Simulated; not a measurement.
# PbLi3, RPBE with spin-orbit coupling: a self-consistent calculation at fixed positions

Program: an electronic-structure code (development build), plane waves with its own PAW datasets. The cell matches entry 1523128 of the Crystallography Open Database, at 1.031 times its volume per atom.

## Input

Lengths are in Å, energies in eV and positions fractional. Keys for the starting density, mixing and convergence are left out.

```yaml
crystal:
  lattice:
    - [0.0, 3.37811998, 3.37811998]
    - [3.37811998, 0.0, 3.37811998]
    - [3.37811998, 3.37811998, 0.0]
  atoms:
    - { symbol: Pb, position: [0.0, 0.0, 0.0] }
    - { symbol: Li, position: [0.5, 0.5, 0.5] }
    - { symbol: Li, position: [0.25, 0.25, 0.25] }
    - { symbol: Li, position: [0.75, 0.75, 0.75] }
kpoints:
  mp_grid: { grid: [5, 5, 5], shift: [0.0, 0.0, 0.0] }
magnetization:
  noncollinear: true
  spin_orbit: true
scf:
  occupations: { method: methfessel_paxton, width: 0.0324 }
hamiltonian:
  pseudopotentials: { kind: paw_fr }
  xc: rpbe
basis:
  ecutwfc: 420
```

## Result

- Free energy: -12577.8878 eV per cell, -3144.4720 eV per atom (its zero depends on the PAW datasets)
- Energy extrapolated to zero smearing: -12577.8875 eV per cell
- Valence electrons: 23
- k-points at the start of the run: 10
- Spin: spinor wavefunctions, with every site's spin moment under 0.01 μB

Electrons near each atom are the smooth valence density's integral over a sphere (radii in Å: Pb 1.40, Li 1.40). The spheres may overlap, only waves up to 11 Å⁻¹ are summed, and the values aren't ionic charges.

| Atom | Electrons |
|---|---|
| Pb 1 | 12.13 |
| Li 2 | 2.50 |
| Li 3 | 2.65 |
| Li 4 | 2.65 |

Long-wave Fourier components of the smooth valence density, as its integral over the cell times exp(-iG·r), in electrons:

| h k l | d, Å | Re | Im |
|---|---|---|---|
| 0 1 0 | 3.901 | 7.38 | 0.00 |
| 1 0 0 | 3.901 | 7.38 | 0.00 |
| 1 1 1 | 3.901 | 7.38 | 0.00 |
| 0 0 1 | 3.901 | 7.38 | 0.00 |
| 0 1 1 | 3.378 | 6.42 | 0.00 |
| 1 0 1 | 3.378 | 6.42 | 0.00 |
| 1 1 0 | 3.378 | 6.42 | 0.00 |
| 0 1 -1 | 2.389 | 10.4 | 0.00 |
| 1 0 -1 | 2.389 | 10.4 | 0.00 |
| 1 1 2 | 2.389 | 10.4 | 0.00 |
| 1 2 1 | 2.389 | 10.4 | 0.00 |
| 1 -1 0 | 2.389 | 10.4 | 0.00 |
| 2 1 1 | 2.389 | 10.4 | 0.00 |
| 0 1 2 | 2.037 | 2.84 | 0.00 |

This state isn't known to be the ground state.
